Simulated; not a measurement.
# CuC2N2S2, PBE: a self-consistent calculation at fixed positions

Program: an electronic-structure code (development build), plane waves with its own PAW datasets. The cell is disordered. It was generated, and needn't be a real material.

## Input

Lengths are in Å, energies in eV and positions fractional. Keys for the starting density, mixing and convergence are left out.

```yaml
crystal:
  lattice:
    - [5.827317, -0.267295, 0.068043]
    - [-0.483276, 4.853854, -0.024293]
    - [-0.56433, -0.5117, 4.884193]
  atoms:
    - { symbol: Cu, position: [0.246679, 0.987561, 0.687182] }
    - { symbol: C, position: [0.755737, 0.651397, 0.533332] }
    - { symbol: C, position: [0.696834, 0.290474, 0.84231] }
    - { symbol: "N", position: [0.552678, 0.206985, 0.302045] }
    - { symbol: "N", position: [0.544613, 0.695718, 0.998901] }
    - { symbol: S, position: [0.125615, 0.50772, 0.03358] }
    - { symbol: S, position: [0.924915, 0.995391, 0.173384] }
kpoints:
  mp_grid: { grid: [3, 4, 4], shift: [0.5, 0.5, 0.0] }
magnetization:
  spin_polarized: false
scf:
  occupations: { method: fermi_dirac }
  lower_state_search: "off"
hamiltonian:
  pseudopotentials: { kind: paw }
  xc: pbe
basis:
  ecutwfc: 420
```

## Result

- Free energy: -9675.0588 eV per cell, -1382.1513 eV per atom (its zero depends on the PAW datasets)
- Energy extrapolated to zero smearing: -9674.9683 eV per cell
- Valence electrons: 49
- k-points at the start of the run: 24
- Spin: not polarised

Electrons near each atom are the smooth valence density's integral over a sphere (radii in Å: Cu 1.40, C 1.06, N 1.02, S 1.32). The spheres may overlap, only waves up to 11 Å⁻¹ are summed, and the values aren't ionic charges.

| Atom | Electrons |
|---|---|
| Cu 1 | 17.75 |
| C 2 | 2.83 |
| C 3 | 2.88 |
| N 4 | 4.09 |
| N 5 | 4.12 |
| S 6 | 4.84 |
| S 7 | 4.78 |

Long-wave Fourier components of the smooth valence density, as the integral over the cell of the density times exp(-iG·r), in electrons:

| h k l | d, Å | Re | Im |
|---|---|---|---|
| 1 0 0 | 5.735 | -1.63 | -9.44 |
| 0 0 1 | 4.888 | 1.24 | 10.1 |
| 0 1 0 | 4.796 | 13.9 | 1.05 |
| 1 -1 0 | 3.998 | -0.41 | -15.2 |
| 1 0 -1 | 3.948 | -13.4 | 4.12 |
| 0 1 -1 | 3.634 | -5.37 | -9.36 |
| 1 0 1 | 3.528 | 14.1 | 3.80 |
| 1 1 0 | 3.426 | 2.92 | -12.5 |
| 0 1 1 | 3.246 | -10.3 | 11.3 |
| 1 -1 1 | 3.117 | 12.9 | 10.2 |
| 1 -1 -1 | 3.073 | -14.1 | 13.8 |
| 1 1 -1 | 3.024 | -16.2 | 3.99 |
| 2 0 0 | 2.868 | -11.3 | -5.67 |
| 2 -1 0 | 2.649 | -10.0 | 4.21 |

This state isn't known to be the ground state.
